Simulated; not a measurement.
# Ni2O2Cl2, PBEsol: a self-consistent calculation at fixed positions

Program: an electronic-structure code (development build), plane waves with its own PAW datasets. The cell is a known structure type with other elements put in, at an estimated volume. It was generated, and needn't be a real material.

## Input

Lengths are in Å, energies in eV and positions fractional. Keys for the starting density, mixing and convergence are left out.

```yaml
crystal:
  lattice:
    - [3.512037, 0.0, 0.0]
    - [0.0, 3.502335, 0.0]
    - [0.0, 0.0, 7.44125]
  atoms:
    - { symbol: Ni, position: [0.0, 0.5, 0.07], spin: 2, spin_axis: [0.58328, -0.79375, -0.17246] }
    - { symbol: Ni, position: [0.5, 0.0, 0.93], spin: 2, spin_axis: [0.49107, -0.83008, 0.26422] }
    - { symbol: O, position: [0.0, 0.0, 0.94] }
    - { symbol: O, position: [0.5, 0.5, 0.06] }
    - { symbol: Cl, position: [0.0, 0.0, 0.3] }
    - { symbol: Cl, position: [0.5, 0.5, 0.7] }
kpoints:
  mp_grid: { grid: [5, 5, 3], shift: [0.0, 0.0, 0.5] }
magnetization:
  noncollinear: true
  spin_orbit: false
scf:
  occupations: { method: gaussian, width: 0.0257 }
hamiltonian:
  pseudopotentials: { kind: paw }
  xc: pbesol
basis:
  ecutwfc: 420
```

## Result

- Free energy: -14850.1908 eV per cell, -2475.0318 eV per atom (its zero depends on the PAW datasets)
- Energy extrapolated to zero smearing: -14850.1902 eV per cell
- Valence electrons: 62
- k-points at the start of the run: 18
- Spin: spinor wavefunctions
- Total spin moment of the cell: about (1.1, -1.6, 0.1) μB

Electrons near each atom are the smooth valence density's integral over a sphere (radii in Å: Ni 1.38, O 0.95, Cl 1.28). The spheres may overlap, only waves up to 11 Å⁻¹ are summed, and the values aren't ionic charges. The spin moments are the program's own, under a smooth weight round each atom that overlaps its neighbours', so an atom can show some of a neighbour's spin and they needn't add up to the total.

| Atom | Electrons | Spin moment (x, y, z), μB |
|---|---|---|
| Ni 1 | 18.75 | 0.32, -0.49, 0.03 |
| Ni 2 | 18.75 | 0.32, -0.49, 0.03 |
| O 3 | 5.76 | 0.16, -0.24, 0.01 |
| O 4 | 5.76 | 0.16, -0.24, 0.01 |
| Cl 5 | 6.10 | 0.09, -0.14, 0.01 |
| Cl 6 | 6.10 | 0.09, -0.14, 0.01 |

Long-wave Fourier components of the smooth valence density, as its integral over the cell times exp(-iG·r), in electrons:

| h k l | d, Å | Re | Im |
|---|---|---|---|
| 0 0 1 | 7.441 | 37.4 | 0.00 |
| 0 0 2 | 3.721 | 18.5 | 0.00 |
| 1 0 1 | 3.176 | 0.00 | -15.4 |
| 1 0 -1 | 3.176 | 0.00 | 15.4 |
| 0 1 1 | 3.169 | 0.00 | 7.92 |
| 0 1 -1 | 3.169 | 0.00 | -7.92 |
| 1 0 2 | 2.554 | 0.00 | -10.8 |
| 1 0 -2 | 2.554 | 0.00 | 10.8 |
| 0 1 2 | 2.550 | 0.00 | 27.4 |
| 0 1 -2 | 2.550 | 0.00 | -27.4 |
| 0 0 3 | 2.480 | 13.2 | 0.00 |
| 1 1 0 | 2.480 | -11.8 | 0.00 |
| 1 -1 0 | 2.480 | -11.8 | 0.00 |
| 1 1 1 | 2.353 | -15.9 | 0.00 |

This state isn't known to be the ground state.
